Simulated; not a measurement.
# InLi2, r2SCAN: a self-consistent calculation at fixed positions

Program: an electronic-structure code (development build), plane waves with its own PAW datasets. The cell is a known structure type with other elements put in, at an estimated volume. It was generated, and needn't be a real material.

## Input

Lengths are in Å, energies in eV and positions fractional. Keys for the starting density, mixing and convergence are left out.

```yaml
crystal:
  lattice:
    - [0.0, 3.035447, 3.035447]
    - [3.035447, 0.0, 3.035447]
    - [3.035447, 3.035447, 0.0]
  atoms:
    - { symbol: In, position: [0.0, 0.0, 0.0] }
    - { symbol: Li, position: [0.25, 0.25, 0.25] }
    - { symbol: Li, position: [0.75, 0.75, 0.75] }
kpoints:
  mp_grid: { grid: [5, 5, 5], shift: [0.0, 0.0, 0.0] }
magnetization:
  spin_polarized: false
scf:
  occupations: { method: methfessel_paxton, width: 0.0188 }
  lower_state_search: "off"
hamiltonian:
  pseudopotentials: { kind: paw }
  xc: r2scan
basis:
  ecutwfc: 500
```

## Result

- Free energy: -6021.6690 eV per cell, -2007.2230 eV per atom (its zero depends on the PAW datasets)
- Energy extrapolated to zero smearing: -6021.6689 eV per cell
- Valence electrons: 19
- k-points at the start of the run: 10
- Spin: not polarised

Electrons near each atom are the smooth valence density's integral over a sphere (radii in Å: In 1.40, Li 1.40). The spheres may overlap, only waves up to 11 Å⁻¹ are summed, and the values aren't ionic charges.

| Atom | Electrons |
|---|---|
| In 1 | 11.58 |
| Li 2 | 2.87 |
| Li 3 | 2.87 |

Long-wave Fourier components of the smooth valence density, as its integral over the cell times exp(-iG·r), in electrons:

| h k l | d, Å | Re | Im |
|---|---|---|---|
| 0 0 1 | 3.505 | 8.50 | 0.00 |
| 0 1 0 | 3.505 | 8.50 | 0.00 |
| 1 0 0 | 3.505 | 8.50 | 0.00 |
| 1 1 1 | 3.505 | 8.50 | 0.00 |
| 0 1 1 | 3.035 | 3.95 | 0.00 |
| 1 0 1 | 3.035 | 3.95 | 0.00 |
| 1 1 0 | 3.035 | 3.95 | 0.00 |
| 0 1 -1 | 2.146 | 8.28 | 0.00 |
| 1 0 -1 | 2.146 | 8.28 | 0.00 |
| 1 1 2 | 2.146 | 8.28 | 0.00 |
| 1 -1 0 | 2.146 | 8.28 | 0.00 |
| 1 2 1 | 2.146 | 8.28 | 0.00 |
| 2 1 1 | 2.146 | 8.28 | 0.00 |
| 0 1 2 | 1.830 | 4.11 | 0.00 |

This state isn't known to be the ground state.
